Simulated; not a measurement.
# Zn6As3La2, a composed functional: a self-consistent calculation at fixed positions

Program: an electronic-structure code (development build), plane waves with its own PAW datasets. The cell is a known structure type with other elements put in, at an estimated volume. It was generated, and needn't be a real material.

## Input

Lengths are in Å, energies in eV and positions fractional. Keys for the starting density, mixing and convergence are left out.

```yaml
crystal:
  lattice:
    - [7.959916, 0.0, 0.0]
    - [-3.979958, 6.893493, 0.0]
    - [0.0, 0.0, 4.284774]
  atoms:
    - { symbol: Zn, position: [0.188, 0.0, 0.0] }
    - { symbol: Zn, position: [0.812, 0.812, 0.0] }
    - { symbol: Zn, position: [0.0, 0.188, 0.0] }
    - { symbol: As, position: [0.3775, 0.0, 0.5] }
    - { symbol: As, position: [0.6225, 0.6225, 0.5] }
    - { symbol: As, position: [0.0, 0.3775, 0.5] }
    - { symbol: La, position: [0.3333, 0.6667, 0.0] }
    - { symbol: La, position: [0.6667, 0.3333, 0.0] }
    - { symbol: Zn, position: [0.7089, 0.0, 0.5] }
    - { symbol: Zn, position: [0.2911, 0.2911, 0.5] }
    - { symbol: Zn, position: [0.0, 0.7089, 0.5] }
kpoints:
  mp_grid: { grid: [3, 3, 4], shift: [0.0, 0.0, 0.0] }
magnetization:
  spin_polarized: false
scf:
  occupations: { method: fermi_dirac, width: 0.107 }
  lower_state_search: "off"
hamiltonian:
  pseudopotentials: { kind: paw }
  xc: { exchange: slater, correlation: pbe }
basis:
  ecutwfc: 420
```

## Result

- Free energy: -45515.9439 eV per cell, -4137.8131 eV per atom (its zero depends on the PAW datasets)
- Energy extrapolated to zero smearing: -45515.8258 eV per cell
- Valence electrons: 139
- k-points at the start of the run: 12
- Spin: not polarised

Electrons near each atom are the smooth valence density's integral over a sphere (radii in Å: Zn 1.40, As 1.40, La 1.40). The spheres may overlap, only waves up to 11 Å⁻¹ are summed, and the values aren't ionic charges.

| Atom | Electrons |
|---|---|
| Zn 1 | 11.27 |
| Zn 2 | 11.27 |
| Zn 3 | 11.27 |
| As 4 | 14.04 |
| As 5 | 14.04 |
| As 6 | 14.04 |
| La 7 | 8.13 |
| La 8 | 8.13 |
| Zn 9 | 11.13 |
| Zn 10 | 11.13 |
| Zn 11 | 11.13 |

Long-wave Fourier components of the smooth valence density, as its integral over the cell times exp(-iG·r), in electrons:

| h k l | d, Å | Re | Im |
|---|---|---|---|
| 0 1 0 | 6.894 | 10.1 | 0.00 |
| 1 0 0 | 6.894 | 10.1 | 0.00 |
| 1 -1 0 | 6.894 | 10.1 | 0.00 |
| 0 0 1 | 4.285 | -23.5 | 0.00 |
| 1 1 0 | 3.980 | -17.5 | -15.6 |
| 1 -2 0 | 3.980 | -17.5 | -15.6 |
| 2 -1 0 | 3.980 | -17.5 | 15.6 |
| 0 1 1 | 3.639 | 11.4 | 0.00 |
| 0 1 -1 | 3.639 | 11.4 | 0.00 |
| 1 0 1 | 3.639 | 11.4 | 0.00 |
| 1 0 -1 | 3.639 | 11.4 | 0.00 |
| 1 -1 1 | 3.639 | 11.4 | 0.00 |
| 1 -1 -1 | 3.639 | 11.4 | 0.00 |
| 0 2 0 | 3.447 | -3.67 | 0.00 |

This state isn't known to be the ground state.
